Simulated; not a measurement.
# Pb2Cl2C2H2, r2SCAN0: a self-consistent calculation at fixed positions

Program: an electronic-structure code (development build), plane waves with its own PAW datasets. The cell is a known structure type with other elements put in, then strained and with its atoms displaced. It was generated, and needn't be a real material.

## Input

Lengths are in Å, energies in eV and positions fractional. Keys for the starting density, mixing and convergence are left out.

```yaml
crystal:
  lattice:
    - [4.3e-05, 3.93048, -0.000776]
    - [5.337041, -1.965182, 0.015347]
    - [-2.10223, 1.966462, -6.312255]
  atoms:
    - { symbol: Pb, position: [0.168428, 0.102262, 0.758922] }
    - { symbol: Pb, position: [0.833234, 0.896995, 0.236874] }
    - { symbol: Cl, position: [0.438712, 0.676312, 0.810479] }
    - { symbol: Cl, position: [0.559695, 0.323871, 0.193968] }
    - { symbol: C, position: [0.202082, 0.802835, 0.407057] }
    - { symbol: C, position: [0.800238, 0.197575, 0.590889] }
    - { symbol: H, position: [0.107901, 0.6223, 0.409331] }
    - { symbol: H, position: [0.890315, 0.36831, 0.590544] }
kpoints:
  mp_grid: { grid: [3, 2, 2], shift: [0, 0, 0] }
magnetization:
  spin_polarized: false
scf:
  occupations: { method: methfessel_paxton, width: 0.1653 }
hamiltonian:
  pseudopotentials: { kind: paw }
  xc: r2scan0
basis:
  ecutwfc: 500
```

## Result

The hybrid ran on the mesh above. Its free energy and density were then corrected to a 5×4×3 mesh, by adding the change that an r2SCAN run showed between the two meshes.

- Free energy: -26532.0655 eV per cell, -3316.5082 eV per atom (its zero depends on the PAW datasets)
- Valence electrons: 52
- k-points at the start of the run: 8
- Spin: not polarised

Electrons near each atom are the smooth valence density's integral over a sphere (radii in Å: Pb 1.40, Cl 1.28, C 1.06, H 0.66). The spheres may overlap, only waves up to 11 Å⁻¹ are summed, and the values aren't ionic charges.

| Atom | Electrons |
|---|---|
| Pb 1 | 11.93 |
| Pb 2 | 11.92 |
| Cl 3 | 6.21 |
| Cl 4 | 6.21 |
| C 5 | 3.85 |
| C 6 | 3.92 |
| H 7 | 1.06 |
| H 8 | 1.15 |

Long-wave Fourier components of the smooth valence density, as its integral over the cell times exp(-iG·r), in electrons:

| h k l | d, Å | Re | Im |
|---|---|---|---|
| 0 0 1 | 6.306 | -1.50 | -0.07 |
| 0 1 0 | 5.059 | 13.3 | 0.00 |
| 0 1 -1 | 4.754 | -9.00 | 0.27 |
| 1 -1 1 | 3.633 | 3.12 | 0.08 |
| 1 0 0 | 3.632 | 3.24 | -0.09 |
| 0 1 1 | 3.446 | 5.18 | 0.35 |
| 1 0 1 | 3.415 | 9.58 | 0.11 |
| 1 -1 0 | 3.414 | 10.3 | -0.05 |
| 0 1 -2 | 3.167 | -1.38 | 0.46 |
| 0 0 2 | 3.153 | -18.6 | -0.24 |
| 1 -1 2 | 2.935 | -16.7 | -0.09 |
| 1 0 -1 | 2.934 | -15.8 | 0.10 |
| 0 2 -1 | 2.659 | -16.3 | 0.07 |
| 1 1 0 | 2.636 | 6.62 | -0.02 |

This state isn't known to be the ground state.
